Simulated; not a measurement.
# Sc5Au4Si6, BLYP: a self-consistent calculation at fixed positions

Program: an electronic-structure code (development build), plane waves with its own PAW datasets. The cell is a known structure type with other elements put in, at an estimated volume. It was generated, and needn't be a real material.

## Input

Lengths are in Å, energies in eV and positions fractional. Keys for the starting density, mixing and convergence are left out.

```yaml
crystal:
  lattice:
    - [-2.054709, 4.887755, 6.799083]
    - [4.109418, 0.0, 0.0]
    - [2.054709, 4.887755, -6.799083]
  atoms:
    - { symbol: Sc, position: [0.0, 0.0, 0.0] }
    - { symbol: Sc, position: [0.27248, 0.27248, 0.72752] }
    - { symbol: Sc, position: [0.72752, 0.72752, 0.27248] }
    - { symbol: Sc, position: [0.6719, 0.5, 0.6719] }
    - { symbol: Sc, position: [0.3281, 0.5, 0.3281] }
    - { symbol: Au, position: [0.43572, 0.16844, 0.09884] }
    - { symbol: Au, position: [0.90116, 0.16844, 0.56428] }
    - { symbol: Au, position: [0.56428, 0.83156, 0.90116] }
    - { symbol: Au, position: [0.09884, 0.83156, 0.43572] }
    - { symbol: Si, position: [0.72997, 0.35364, 0.02269] }
    - { symbol: Si, position: [0.97731, 0.35364, 0.27003] }
    - { symbol: Si, position: [0.27003, 0.64636, 0.97731] }
    - { symbol: Si, position: [0.02269, 0.64636, 0.72997] }
    - { symbol: Si, position: [0.41114, 0.91114, 0.58886] }
    - { symbol: Si, position: [0.58886, 0.08886, 0.41114] }
kpoints:
  mp_grid: { grid: [3, 5, 3], shift: [0.0, 0.0, 0.0] }
magnetization:
  spin_polarized: false
scf:
  occupations: { method: fermi_dirac }
  lower_state_search: "off"
hamiltonian:
  pseudopotentials: { kind: paw }
  xc: blyp
basis:
  ecutwfc: 420
```

## Result

- Free energy: -67258.0097 eV per cell, -4483.8673 eV per atom (its zero depends on the PAW datasets)
- Energy extrapolated to zero smearing: -67257.8831 eV per cell
- Valence electrons: 155
- k-points at the start of the run: 16
- Spin: not polarised

Electrons near each atom are the smooth valence density's integral over a sphere (radii in Å: Sc 1.40, Au 1.40, Si 1.40). The spheres may overlap, only waves up to 11 Å⁻¹ are summed, and the values aren't ionic charges.

| Atom | Electrons |
|---|---|
| Sc 1 | 9.36 |
| Sc 2 | 9.60 |
| Sc 3 | 9.60 |
| Sc 4 | 9.55 |
| Sc 5 | 9.55 |
| Au 6 | 18.07 |
| Au 7 | 18.07 |
| Au 8 | 18.07 |
| Au 9 | 18.07 |
| Si 10 | 3.55 |
| Si 11 | 3.55 |
| Si 12 | 3.55 |
| Si 13 | 3.55 |
| Si 14 | 3.63 |
| Si 15 | 3.63 |

Long-wave Fourier components of the smooth valence density, as its integral over the cell times exp(-iG·r), in electrons:

| h k l | d, Å | Re | Im |
|---|---|---|---|
| 0 0 1 | 7.937 | -5.90 | 0.00 |
| 1 0 0 | 7.937 | -5.90 | 0.00 |
| 1 0 -1 | 6.799 | -25.7 | 0.00 |
| 1 0 1 | 4.888 | -39.5 | 0.00 |
| 1 0 -2 | 4.112 | 8.14 | 0.00 |
| 2 0 -1 | 4.112 | 8.14 | 0.00 |
| 0 0 2 | 3.969 | 14.8 | 0.00 |
| 2 0 0 | 3.969 | 14.8 | 0.00 |
| 0 1 0 | 3.934 | 16.4 | 0.00 |
| 1 -1 -1 | 3.934 | 16.4 | 0.00 |
| 0 1 1 | 3.788 | 14.7 | 0.00 |
| 1 -1 0 | 3.788 | 14.7 | 0.00 |
| 2 0 -2 | 3.400 | 1.72 | 0.00 |
| 0 1 -1 | 3.309 | 2.72 | 0.00 |

This state isn't known to be the ground state.
